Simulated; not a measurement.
# FeN, r2SCAN: a self-consistent calculation at fixed positions

Program: an electronic-structure code (development build), plane waves with its own PAW datasets. The cell is a known structure type with other elements put in, at an estimated volume. It was generated, and needn't be a real material.

## Input

Lengths are in Å, energies in eV and positions fractional. Keys for the starting density, mixing and convergence are left out.

```yaml
crystal:
  lattice:
    - [0.0, 2.11200204, 2.11200204]
    - [2.11200204, 0.0, 2.11200204]
    - [2.11200204, 2.11200204, 0.0]
  atoms:
    - { symbol: Fe, position: [0.0, 0.0, 0.0], spin: 5.0 }
    - { symbol: "N", position: [0.5, 0.5, 0.5] }
kpoints:
  mp_grid: { grid: [7, 7, 7], shift: [0.0, 0.0, 0.0] }
magnetization:
  spin_polarized: true
scf:
  occupations: { method: fermi_dirac, width: 0.0717 }
hamiltonian:
  pseudopotentials: { kind: paw }
  xc: r2scan
basis:
  ecutwfc: 500
```

## Result

- Free energy: -4870.4575 eV per cell, -2435.2288 eV per atom (its zero depends on the PAW datasets)
- Energy extrapolated to zero smearing: -4870.4405 eV per cell
- Valence electrons: 21
- k-points at the start of the run: 20
- Spin: collinear
- Total spin moment of the cell: about 3.7 μB

Electrons near each atom are the smooth valence density's integral over a sphere (radii in Å: Fe 1.40, N 1.02). The spheres may overlap, only waves up to 11 Å⁻¹ are summed, and the values aren't ionic charges. The spin moments are the program's own, from other spheres that don't overlap.

| Atom | Electrons | Spin moment, μB |
|---|---|---|
| Fe 1 | 15.80 | 3.29 |
| N 2 | 4.93 | 0.23 |

Long-wave Fourier components of the smooth valence density, as its integral over the cell times exp(-iG·r), in electrons:

| h k l | d, Å | Re | Im |
|---|---|---|---|
| 0 0 1 | 2.439 | 7.09 | 0.00 |
| 0 1 0 | 2.439 | 7.09 | 0.00 |
| 1 0 0 | 2.439 | 7.09 | 0.00 |
| 1 1 1 | 2.439 | 7.09 | 0.00 |
| 0 1 1 | 2.112 | 11.1 | 0.00 |
| 1 0 1 | 2.112 | 11.1 | 0.00 |
| 1 1 0 | 2.112 | 11.1 | 0.00 |
| 0 1 -1 | 1.493 | 6.92 | 0.00 |
| 1 0 -1 | 1.493 | 6.92 | 0.00 |
| 1 1 2 | 1.493 | 6.92 | 0.00 |
| 1 -1 0 | 1.493 | 6.92 | 0.00 |
| 1 2 1 | 1.493 | 6.92 | 0.00 |
| 2 1 1 | 1.493 | 6.92 | 0.00 |
| 0 1 2 | 1.274 | 3.98 | 0.00 |

This state isn't known to be the ground state.
